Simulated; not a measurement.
# Bi3Ce2Au2, PBE: a self-consistent calculation at fixed positions

Program: an electronic-structure code (development build), plane waves with its own PAW datasets. The cell is a crystal's, with a point defect. It was generated, and needn't be a real material.

## Input

Lengths are in Å, energies in eV and positions fractional. Keys for the starting density, mixing and convergence are left out.

```yaml
crystal:
  lattice:
    - [4.726686, -0.059913, -0.086809]
    - [-0.059913, 4.688281, 0.102593]
    - [-0.186398, 0.22029, 10.283047]
  atoms:
    - { symbol: Bi, position: [0.242947, 0.279407, 0.816024] }
    - { symbol: Bi, position: [0.720778, 0.722343, 0.192733] }
    - { symbol: Ce, position: [0.780284, 0.710549, 0.765896] }
    - { symbol: Ce, position: [0.211687, 0.308359, 0.249992] }
    - { symbol: Bi, position: [0.743772, 0.241982, 0.5024] }
    - { symbol: Au, position: [0.749341, 0.263953, 0.998145] }
    - { symbol: Au, position: [0.251146, 0.713269, 0.999552] }
kpoints:
  mp_grid: { grid: [4, 4, 2], shift: [0.0, 0.0, 0.0] }
magnetization:
  spin_polarized: false
scf:
  occupations: { method: fermi_dirac }
  lower_state_search: "off"
hamiltonian:
  pseudopotentials: { kind: paw }
  xc: pbe
basis:
  ecutwfc: 420
```

## Result

- Free energy: -76641.7498 eV per cell, -10948.8214 eV per atom (its zero depends on the PAW datasets)
- Energy extrapolated to zero smearing: -76641.4836 eV per cell
- Valence electrons: 107
- k-points at the start of the run: 20
- Spin: not polarised

Electrons near each atom are the smooth valence density's integral over a sphere (radii in Å: Bi 1.40, Ce 1.40, Au 1.40). The spheres may overlap, only waves up to 11 Å⁻¹ are summed, and the values aren't ionic charges.

| Atom | Electrons |
|---|---|
| Bi 1 | 12.93 |
| Bi 2 | 12.91 |
| Ce 3 | 9.29 |
| Ce 4 | 9.28 |
| Bi 5 | 12.80 |
| Au 6 | 17.79 |
| Au 7 | 17.82 |

Long-wave Fourier components of the smooth valence density, as its integral over the cell times exp(-iG·r), in electrons:

| h k l | d, Å | Re | Im |
|---|---|---|---|
| 0 0 1 | 10.271 | 33.9 | 0.13 |
| 0 0 2 | 5.135 | 10.7 | 2.67 |
| 1 0 0 | 4.723 | 1.19 | 11.3 |
| 0 1 0 | 4.684 | -13.1 | -11.4 |
| 1 0 -1 | 4.351 | -5.44 | -12.6 |
| 0 1 1 | 4.332 | -0.74 | 11.4 |
| 1 0 1 | 4.234 | 5.33 | -8.62 |
| 0 1 -1 | 4.195 | -13.0 | 9.68 |
| 1 0 -2 | 3.540 | -13.6 | 6.97 |
| 0 1 2 | 3.537 | 13.7 | -10.8 |
| 0 0 3 | 3.424 | -1.39 | 2.63 |
| 1 0 2 | 3.416 | 9.37 | 9.94 |
| 0 1 -2 | 3.389 | -9.08 | -9.40 |
| 1 -1 0 | 3.367 | -7.41 | 4.85 |

This state isn't known to be the ground state.
